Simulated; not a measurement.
# B2Re2, r2SCAN: a self-consistent calculation at fixed positions

Program: an electronic-structure code (development build), plane waves with its own PAW datasets. The cell is a known structure type with other elements put in, at an estimated volume. It was generated, and needn't be a real material.

## Input

Lengths are in Å, energies in eV and positions fractional. Keys for the starting density, mixing and convergence are left out.

```yaml
crystal:
  lattice:
    - [3.24921898, 0.0, 0.0]
    - [-1.62460949, 2.81390886, 0.0]
    - [0.0, 0.0, 4.31008332]
  atoms:
    - { symbol: B, position: [0.0, 0.0, 0.0] }
    - { symbol: B, position: [0.0, 0.0, 0.5] }
    - { symbol: Re, position: [0.3333, 0.6667, 0.25] }
    - { symbol: Re, position: [0.6666, 0.3333, 0.75] }
kpoints:
  mp_grid: { grid: [6, 6, 4], shift: [0.0, 0.0, 0.0] }
magnetization:
  spin_polarized: false
scf:
  occupations: { method: fermi_dirac, width: 0.049 }
  lower_state_search: "off"
hamiltonian:
  pseudopotentials: { kind: paw }
  xc: r2scan
basis:
  ecutwfc: 500
```

## Result

- Free energy: -22073.9253 eV per cell, -5518.4813 eV per atom (its zero depends on the PAW datasets)
- Energy extrapolated to zero smearing: -22073.9160 eV per cell
- Valence electrons: 36
- k-points at the start of the run: 39
- Spin: not polarised

Electrons near each atom are the smooth valence density's integral over a sphere (radii in Å: B 1.15, Re 1.40). The spheres may overlap, only waves up to 11 Å⁻¹ are summed, and the values aren't ionic charges.

| Atom | Electrons |
|---|---|
| B 1 | 3.67 |
| B 2 | 3.67 |
| Re 3 | 14.34 |
| Re 4 | 14.34 |

Long-wave Fourier components of the smooth valence density, as its integral over the cell times exp(-iG·r), in electrons:

| h k l | d, Å | Re | Im |
|---|---|---|---|
| 0 1 0 | 2.814 | -5.10 | 0.00 |
| 1 0 0 | 2.814 | -5.10 | 0.00 |
| 1 -1 0 | 2.814 | -5.10 | 0.00 |
| 0 1 1 | 2.356 | 10.5 | 0.00 |
| 0 1 -1 | 2.356 | -10.5 | 0.00 |
| 1 0 1 | 2.356 | -10.5 | 0.00 |
| 1 0 -1 | 2.356 | 10.5 | 0.00 |
| 1 -1 1 | 2.356 | 10.5 | 0.00 |
| 1 -1 -1 | 2.356 | -10.5 | 0.00 |
| 0 0 2 | 2.155 | -8.95 | 0.00 |
| 0 1 2 | 1.711 | 3.73 | 0.00 |
| 0 1 -2 | 1.711 | 3.73 | 0.00 |
| 1 0 2 | 1.711 | 3.73 | 0.00 |
| 1 0 -2 | 1.711 | 3.73 | 0.00 |

This state isn't known to be the ground state.
